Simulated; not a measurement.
# MnO2Ni, LC-ωPBE: a self-consistent calculation at fixed positions

Program: an electronic-structure code (development build), plane waves with its own PAW datasets. The cell is a known structure type with other elements put in, at an estimated volume. It was generated, and needn't be a real material.

## Input

Lengths are in Å, energies in eV and positions fractional. Keys for the starting density, mixing and convergence are left out.

```yaml
crystal:
  lattice:
    - [1.526519, 2.644005, 0.0]
    - [-1.526519, 2.644005, 0.0]
    - [-1.526519, 0.881332, 5.756957]
  atoms:
    - { symbol: Mn, position: [0.5, 0.0, 0.5], spin: 4.5 }
    - { symbol: O, position: [0.104, 0.792, 0.312] }
    - { symbol: O, position: [0.896, 0.208, 0.688] }
    - { symbol: Ni, position: [0.0, 0.0, 0.0], spin: 2.0 }
kpoints:
  mp_grid: { grid: [7, 7, 3], shift: [0, 0, 0] }
magnetization:
  spin_polarized: true
scf:
  occupations: { method: fermi_dirac }
hamiltonian:
  pseudopotentials: { kind: paw }
  xc: lc_wpbe
basis:
  ecutwfc: 420
```

## Result

- Free energy: -10874.8815 eV per cell, -2718.7204 eV per atom (its zero depends on the PAW datasets)
- Energy extrapolated to zero smearing: -10874.8815 eV per cell
- Valence electrons: 45
- k-points at the start of the run: 44
- Spin: collinear
- Total spin moment of the cell: about 5.0 μB

Electrons near each atom are the smooth valence density's integral over a sphere (radii in Å: Mn 1.40, O 0.95, Ni 1.38). The spheres may overlap, only waves up to 11 Å⁻¹ are summed, and the values aren't ionic charges. The spin moments are the program's own, from other spheres that don't overlap.

| Atom | Electrons | Spin moment, μB |
|---|---|---|
| Mn 1 | 14.49 | 3.52 |
| O 2 | 5.78 | 0.04 |
| O 3 | 5.78 | 0.04 |
| Ni 4 | 18.03 | 0.86 |

Long-wave Fourier components of the smooth valence density, as its integral over the cell times exp(-iG·r), in electrons:

| h k l | d, Å | Re | Im |
|---|---|---|---|
| 0 0 1 | 5.757 | -0.91 | 0.00 |
| 0 0 2 | 2.878 | 17.1 | 0.00 |
| 0 1 1 | 2.614 | 9.79 | 0.00 |
| 1 0 0 | 2.614 | 9.68 | 0.00 |
| 1 1 0 | 2.614 | 9.68 | 0.00 |
| 0 1 0 | 2.528 | 23.5 | 0.00 |
| 1 0 -1 | 2.528 | 23.5 | 0.00 |
| 1 1 1 | 2.528 | 23.5 | 0.00 |
| 1 0 1 | 2.255 | 13.7 | 0.00 |
| 0 1 2 | 2.255 | 13.8 | 0.00 |
| 1 1 -1 | 2.255 | 13.7 | 0.00 |
| 0 1 -1 | 2.099 | -3.14 | 0.00 |
| 1 0 -2 | 2.099 | -3.37 | 0.00 |
| 1 1 2 | 2.099 | -3.37 | 0.00 |

This state isn't known to be the ground state.
